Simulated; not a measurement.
# Ni5Yb, PBE +U: a self-consistent calculation at fixed positions

Program: an electronic-structure code (development build), plane waves with its own PAW datasets. The cell matches entry 1523790 of the Crystallography Open Database, at 0.971 times its volume per atom.

## Input

Lengths are in Å, energies in eV and positions fractional. Keys for the starting density, mixing and convergence are left out.

```yaml
crystal:
  lattice:
    - [4.79348291, 0.0, 0.0]
    - [-2.39674146, 4.15127899, 0.0]
    - [0.0, 0.0, 3.92608134]
  atoms:
    - { symbol: Ni, position: [0.5, 0.0, 0.5], spin: 2.0 }
    - { symbol: Ni, position: [0.5, 0.5, 0.5], spin: 2.0 }
    - { symbol: Ni, position: [0.0, 0.5, 0.5], spin: 2.0 }
    - { symbol: Yb, position: [0.0, 0.0, 0.0], spin: 1.0 }
    - { symbol: Ni, position: [0.3333, 0.6667, 0.0], spin: 2.0 }
    - { symbol: Ni, position: [0.6666, 0.3333, 0.0], spin: 2.0 }
kpoints:
  mp_grid: { grid: [4, 4, 5], shift: [0.0, 0.0, 0.0] }
magnetization:
  spin_polarized: true
scf:
  occupations: { method: fermi_dirac }
hamiltonian:
  pseudopotentials: { kind: paw }
  xc: pbe
  hubbard:
    projectors: atomic
    sites:
      - { species: Ni, l: d, u_eff: 5.77 }
      - { species: Yb, l: f, u_eff: 2.52 }
basis:
  ecutwfc: 420
```

## Result

- Free energy: -42983.9902 eV per cell, -7163.9984 eV per atom (its zero depends on the PAW datasets)
- Energy extrapolated to zero smearing: -42983.9431 eV per cell
- Valence electrons: 114
- k-points at the start of the run: 42 (the crystal's symmetry wasn't imposed)
- Spin: collinear
- Total spin moment of the cell: about 3.0 μB

Electrons near each atom are the smooth valence density's integral over a sphere (radii in Å: Ni 1.38, Yb 1.40). The spheres may overlap, only waves up to 11 Å⁻¹ are summed, and the values aren't ionic charges. The spin moments are the program's own, from other spheres that don't overlap.

| Atom | Electrons | Spin moment, μB |
|---|---|---|
| Ni 1 | 17.87 | 0.92 |
| Ni 2 | 17.87 | 0.91 |
| Ni 3 | 17.86 | 0.96 |
| Yb 4 | 22.34 | 0.04 |
| Ni 5 | 18.06 | 0.11 |
| Ni 6 | 18.06 | 0.11 |

Long-wave Fourier components of the smooth valence density, as its integral over the cell times exp(-iG·r), in electrons:

| h k l | d, Å | Re | Im |
|---|---|---|---|
| 0 1 0 | 4.151 | -11.6 | 0.00 |
| 1 -1 0 | 4.151 | -11.6 | 0.00 |
| 1 0 0 | 4.151 | -11.7 | 0.00 |
| 0 0 1 | 3.926 | 4.02 | 0.00 |
| 0 1 1 | 2.852 | 15.9 | 0.00 |
| 0 1 -1 | 2.852 | 15.8 | 0.00 |
| 1 -1 1 | 2.852 | 15.8 | 0.00 |
| 1 -1 -1 | 2.852 | 15.9 | 0.00 |
| 1 0 1 | 2.852 | 15.9 | 0.00 |
| 1 0 -1 | 2.852 | 15.9 | 0.00 |
| 1 -2 0 | 2.397 | 26.2 | 0.01 |
| 1 1 0 | 2.397 | 26.1 | 0.01 |
| 2 -1 0 | 2.397 | 26.2 | 0.02 |
| 0 2 0 | 2.076 | 33.9 | 0.00 |

This state isn't known to be the ground state.
